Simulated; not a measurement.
# Lu2Si2Al, PBE: a self-consistent calculation at fixed positions

Program: an electronic-structure code (development build), plane waves with its own PAW datasets. The cell is disordered. It was generated, and needn't be a real material.

## Input

Lengths are in Å, energies in eV and positions fractional. Keys for the starting density, mixing and convergence are left out.

```yaml
crystal:
  lattice:
    - [4.800665, -0.710604, 0.214366]
    - [0.220773, 5.382423, 0.266725]
    - [-0.501475, -0.423919, 3.930497]
  atoms:
    - { symbol: Lu, position: [0.076819, 0.163816, 0.467011] }
    - { symbol: Lu, position: [0.595664, 0.639411, 0.494923] }
    - { symbol: Si, position: [0.376278, 0.948239, 0.97398] }
    - { symbol: Si, position: [0.71011, 0.283542, 0.947052] }
    - { symbol: Al, position: [0.138337, 0.543688, 0.003798] }
kpoints:
  mp_grid: { grid: [4, 4, 5], shift: [0.5, 0.5, 0.5] }
magnetization:
  spin_polarized: false
scf:
  occupations: { method: fermi_dirac }
  lower_state_search: "off"
hamiltonian:
  pseudopotentials: { kind: paw }
  xc: pbe
basis:
  ecutwfc: 420
```

## Result

- Free energy: -31274.3063 eV per cell, -6254.8613 eV per atom (its zero depends on the PAW datasets)
- Energy extrapolated to zero smearing: -31274.2554 eV per cell
- Valence electrons: 61
- k-points at the start of the run: 40
- Spin: not polarised

Electrons near each atom are the smooth valence density's integral over a sphere (radii in Å: Lu 1.40, Si 1.40, Al 1.40). The spheres may overlap, only waves up to 11 Å⁻¹ are summed, and the values aren't ionic charges.

| Atom | Electrons |
|---|---|
| Lu 1 | 23.01 |
| Lu 2 | 22.94 |
| Si 3 | 3.55 |
| Si 4 | 3.55 |
| Al 5 | 2.32 |

Long-wave Fourier components of the smooth valence density, as its integral over the cell times exp(-iG·r), in electrons:

| h k l | d, Å | Re | Im |
|---|---|---|---|
| 0 1 0 | 5.352 | -2.51 | -3.27 |
| 1 0 0 | 4.819 | -0.07 | 1.46 |
| 0 0 1 | 3.967 | -33.9 | -3.74 |
| 1 -1 0 | 3.790 | 30.8 | 14.3 |
| 1 1 0 | 3.403 | 3.38 | -37.4 |
| 0 1 -1 | 3.299 | 5.23 | 2.05 |
| 1 0 -1 | 3.177 | 0.17 | 0.94 |
| 0 1 1 | 3.085 | 0.43 | -0.66 |
| 1 0 1 | 2.959 | -2.93 | -4.81 |
| 1 -1 -1 | 2.751 | -32.8 | -9.44 |
| 1 -1 1 | 2.730 | -28.5 | -16.7 |
| 1 1 -1 | 2.714 | 1.52 | 31.4 |
| 0 2 0 | 2.676 | -10.2 | -29.2 |
| 1 1 1 | 2.469 | -5.55 | 29.3 |

This state isn't known to be the ground state.
